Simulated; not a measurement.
# Ru2Re6, PBE +U with spin-orbit coupling: a self-consistent calculation at fixed positions

Program: an electronic-structure code (development build), plane waves with its own PAW datasets. The cell is a known structure type with other elements put in, at an estimated volume. It was generated, and needn't be a real material.

## Input

Lengths are in Å, energies in eV and positions fractional. Keys for the starting density, mixing and convergence are left out.

```yaml
crystal:
  lattice:
    - [3.06895, 0.0, 0.0]
    - [1.534475, -4.944832, 0.0]
    - [0.0, 0.0, -7.707418]
  atoms:
    - { symbol: Ru, position: [0.744, 0.512, 0.75], spin: 2, spin_axis: [0.0, 0.0, -1.0] }
    - { symbol: Ru, position: [0.256, 0.488, 0.25], spin: 2, spin_axis: [0.0, 0.0, -1.0] }
    - { symbol: Re, position: [0.4262, 0.1476, 0.75], spin: 2, spin_axis: [0.0, 0.0, -1.0] }
    - { symbol: Re, position: [0.5738, 0.8524, 0.25], spin: 2, spin_axis: [0.0, 0.0, -1.0] }
    - { symbol: Re, position: [0.1345, 0.731, 0.938], spin: 2, spin_axis: [0.0, 0.0, -1.0] }
    - { symbol: Re, position: [0.8655, 0.269, 0.438], spin: 2, spin_axis: [0.0, 0.0, -1.0] }
    - { symbol: Re, position: [0.8655, 0.269, 0.062], spin: 2, spin_axis: [0.0, 0.0, -1.0] }
    - { symbol: Re, position: [0.1345, 0.731, 0.562], spin: 2, spin_axis: [0.0, 0.0, -1.0] }
kpoints:
  mp_grid: { grid: [6, 4, 3], shift: [0.0, 0.5, 0.5] }
magnetization:
  noncollinear: true
  spin_orbit: true
scf:
  occupations: { method: fermi_dirac, width: 0.1483 }
hamiltonian:
  pseudopotentials: { kind: paw_fr }
  xc: pbe
  hubbard:
    projectors: all-electron-ortho-atomic
    sites: [{ species: Re, l: d, u: 3.51, j: 0.57 }]
basis:
  ecutwfc: 420
```

## Result

- Free energy: -77102.7273 eV per cell, -9637.8409 eV per atom (its zero depends on the PAW datasets)
- Energy extrapolated to zero smearing: -77102.4714 eV per cell
- Valence electrons: 122
- k-points at the start of the run: 24
- Spin: spinor wavefunctions, with every site's spin moment under 0.01 μB

Electrons near each atom are the smooth valence density's integral over a sphere (radii in Å: Ru 1.40, Re 1.40). The spheres may overlap, only waves up to 11 Å⁻¹ are summed, and the values aren't ionic charges.

| Atom | Electrons |
|---|---|
| Ru 1 | 16.51 |
| Ru 2 | 16.51 |
| Re 3 | 13.89 |
| Re 4 | 13.89 |
| Re 5 | 13.99 |
| Re 6 | 13.99 |
| Re 7 | 13.99 |
| Re 8 | 13.99 |

Eigenvalues of the Hubbard occupation matrices (spin and orbital together):

- Re 3 5d: 0.42 0.42 0.53 0.53 0.57 0.57 0.72 0.72 0.73 0.73
- Re 4 5d: 0.42 0.42 0.53 0.53 0.57 0.57 0.72 0.72 0.73 0.73
- Re 5 5d: 0.47 0.47 0.55 0.55 0.57 0.57 0.70 0.71 0.71 0.71
- Re 6 5d: 0.47 0.47 0.55 0.55 0.57 0.57 0.70 0.71 0.71 0.71
- Re 7 5d: 0.47 0.47 0.55 0.55 0.57 0.57 0.70 0.71 0.71 0.71
- Re 8 5d: 0.47 0.47 0.55 0.55 0.57 0.57 0.70 0.71 0.71 0.71

Long-wave Fourier components of the smooth valence density, as its integral over the cell times exp(-iG·r), in electrons:

| h k l | d, Å | Re | Im |
|---|---|---|---|
| 0 1 0 | 4.945 | -17.5 | 0.00 |
| 0 1 1 | 4.162 | -0.85 | 0.00 |
| 0 1 -1 | 4.162 | 0.85 | 0.00 |
| 0 0 2 | 3.854 | -14.5 | 0.00 |
| 0 1 2 | 3.040 | 6.72 | 0.00 |
| 0 1 -2 | 3.040 | 6.72 | 0.00 |
| 1 0 0 | 2.931 | 6.26 | 0.00 |
| 1 1 0 | 2.931 | 6.26 | 0.00 |
| 1 0 1 | 2.740 | -2.57 | 0.00 |
| 1 0 -1 | 2.740 | 2.57 | 0.00 |
| 1 1 1 | 2.740 | 2.57 | 0.00 |
| 1 1 -1 | 2.740 | -2.57 | 0.00 |
| 0 2 0 | 2.472 | -13.1 | 0.00 |
| 0 2 1 | 2.354 | 15.9 | 0.00 |

This state isn't known to be the ground state.
